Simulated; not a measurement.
# NiTiF6, PBE +U: a self-consistent calculation at fixed positions

Program: an electronic-structure code (development build), plane waves with its own PAW datasets. The cell is a known structure type with other elements put in, at an estimated volume. It was generated, and needn't be a real material.

## Input

Lengths are in Å, energies in eV and positions fractional. Keys for the starting density, mixing and convergence are left out.

```yaml
crystal:
  lattice:
    - [5.25804369, 0.0, 0.0]
    - [-2.62902185, 4.55360296, 0.0]
    - [0.0, -3.035732, 4.68651337]
  atoms:
    - { symbol: Ni, position: [0.5, 0.0, 0.5] }
    - { symbol: Ti, position: [0.0, 0.0, 0.0] }
    - { symbol: F, position: [0.3427, 0.4819, 0.2427] }
    - { symbol: F, position: [0.7608, 0.1035, 0.2427] }
    - { symbol: F, position: [0.1392, 0.9, 0.2427] }
    - { symbol: F, position: [0.6573, 0.5181, 0.7573] }
    - { symbol: F, position: [0.2392, 0.8965, 0.7573] }
    - { symbol: F, position: [0.8608, 0.1, 0.7573] }
kpoints:
  mp_grid: { grid: [4, 5, 4], shift: [0.0, 0.5, 0.0] }
magnetization:
  spin_polarized: true
  magnetic_field: -274.74
scf:
  occupations: { method: fermi_dirac, width: 0.0729 }
hamiltonian:
  pseudopotentials: { kind: paw }
  xc: pbe
  hubbard:
    projectors: all-electron-ortho-atomic
    sites:
      - { species: Ni, l: d, u_eff: 4.54 }
      - { species: Ti, l: d, u_eff: 1.44 }
basis:
  ecutwfc: 420
```

## Result

- Free energy: -13193.3654 eV per cell, -1649.1707 eV per atom (its zero depends on the PAW datasets)
- Energy extrapolated to zero smearing: -13193.3654 eV per cell
- Valence electrons: 72
- k-points at the start of the run: 42
- Spin: collinear
- Total spin moment of the cell: about -2.0 μB

Electrons near each atom are the smooth valence density's integral over a sphere (radii in Å: Ni 1.38, Ti 1.40, F 0.96). The spheres may overlap, only waves up to 11 Å⁻¹ are summed, and the values aren't ionic charges. The spin moments are the program's own, from other spheres that don't overlap.

| Atom | Electrons | Spin moment, μB |
|---|---|---|
| Ni 1 | 17.19 | -1.76 |
| Ti 2 | 11.75 | -0.02 |
| F 3 | 6.71 | -0.02 |
| F 4 | 6.71 | -0.02 |
| F 5 | 6.71 | -0.02 |
| F 6 | 6.71 | -0.02 |
| F 7 | 6.71 | -0.02 |
| F 8 | 6.71 | -0.02 |

Long-wave Fourier components of the smooth valence density, as its integral over the cell times exp(-iG·r), in electrons:

| h k l | d, Å | Re | Im |
|---|---|---|---|
| 0 0 1 | 4.686 | -4.64 | 0.00 |
| 0 1 -1 | 4.332 | -4.41 | 0.00 |
| 1 0 0 | 4.332 | -4.41 | 0.00 |
| 1 -1 0 | 4.332 | -4.41 | 0.00 |
| 0 1 0 | 3.822 | 30.1 | 0.00 |
| 1 0 -1 | 3.822 | 30.1 | 0.00 |
| 1 -1 1 | 3.822 | 30.1 | 0.00 |
| 0 1 -2 | 2.782 | 13.2 | 0.00 |
| 1 0 1 | 2.782 | 13.2 | 0.00 |
| 1 -1 -1 | 2.782 | 13.2 | 0.00 |
| 1 1 -1 | 2.629 | 5.69 | 0.00 |
| 1 -2 1 | 2.629 | 5.69 | 0.00 |
| 2 -1 0 | 2.629 | 5.69 | 0.00 |
| 0 1 1 | 2.393 | -7.07 | 0.00 |

This state isn't known to be the ground state.
